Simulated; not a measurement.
# Si4Ca2Cu4, PBE: a self-consistent calculation at fixed positions

Program: an electronic-structure code (development build), plane waves with its own PAW datasets. The cell is strained, with displaced atoms. It was generated, and needn't be a real material.

## Input

Lengths are in Å, energies in eV and positions fractional. Keys for the starting density, mixing and convergence are left out.

```yaml
crystal:
  lattice:
    - [-2.006946, 2.074036, 5.110563]
    - [4.069546, 0.041827, 0.005587]
    - [0.083653, 8.172395, 0.08379]
  atoms:
    - { symbol: Si, position: [0.735021, 0.332064, 0.303171] }
    - { symbol: Si, position: [0.787625, 0.384115, 0.804213] }
    - { symbol: Si, position: [0.21129, 0.629199, 0.216572] }
    - { symbol: Si, position: [0.24187, 0.635562, 0.699351] }
    - { symbol: Ca, position: [0.999262, 0.987152, 0.010939] }
    - { symbol: Ca, position: [0.990991, 0.056166, 0.509312] }
    - { symbol: Cu, position: [0.510822, 0.245506, 0.619507] }
    - { symbol: Cu, position: [0.502886, 0.266235, 0.130146] }
    - { symbol: Cu, position: [0.496334, 0.743469, 0.864094] }
    - { symbol: Cu, position: [0.50328, 0.716558, 0.364432] }
kpoints:
  mp_grid: { grid: [4, 5, 3], shift: [0.5, 0.0, 0.5] }
magnetization:
  spin_polarized: false
scf:
  occupations: { method: fermi_dirac }
  lower_state_search: "off"
hamiltonian:
  pseudopotentials: { kind: paw }
  xc: pbe
basis:
  ecutwfc: 420
```

## Result

- Free energy: -32680.9656 eV per cell, -3268.0966 eV per atom (its zero depends on the PAW datasets)
- Energy extrapolated to zero smearing: -32680.9060 eV per cell
- Valence electrons: 112
- k-points at the start of the run: 30
- Spin: not polarised

Electrons near each atom are the smooth valence density's integral over a sphere (radii in Å: Si 1.40, Ca 1.40, Cu 1.40). The spheres may overlap, only waves up to 11 Å⁻¹ are summed, and the values aren't ionic charges.

| Atom | Electrons |
|---|---|
| Si 1 | 3.61 |
| Si 2 | 3.46 |
| Si 3 | 3.37 |
| Si 4 | 3.54 |
| Ca 5 | 8.52 |
| Ca 6 | 8.52 |
| Cu 7 | 18.66 |
| Cu 8 | 18.70 |
| Cu 9 | 18.59 |
| Cu 10 | 18.78 |

Long-wave Fourier components of the smooth valence density, as its integral over the cell times exp(-iG·r), in electrons:

| h k l | d, Å | Re | Im |
|---|---|---|---|
| 0 0 1 | 7.530 | -1.21 | -1.02 |
| 1 0 1 | 5.274 | 1.24 | -0.19 |
| 1 0 0 | 5.092 | -51.8 | 1.92 |
| 1 0 2 | 3.818 | 14.2 | -0.85 |
| 0 1 0 | 3.782 | 3.06 | -2.18 |
| 1 -1 0 | 3.775 | 10.5 | 1.82 |
| 0 0 2 | 3.765 | 3.05 | -1.47 |
| 0 1 1 | 3.621 | -0.49 | 6.79 |
| 1 0 -1 | 3.616 | 0.95 | -2.09 |
| 1 -1 1 | 3.562 | -1.03 | -6.63 |
| 1 -1 -1 | 3.215 | 1.75 | 2.23 |
| 0 1 -1 | 3.180 | 1.65 | 0.50 |
| 0 1 2 | 2.913 | -42.0 | -9.38 |
| 1 -1 2 | 2.854 | -42.7 | -0.03 |

This state isn't known to be the ground state.
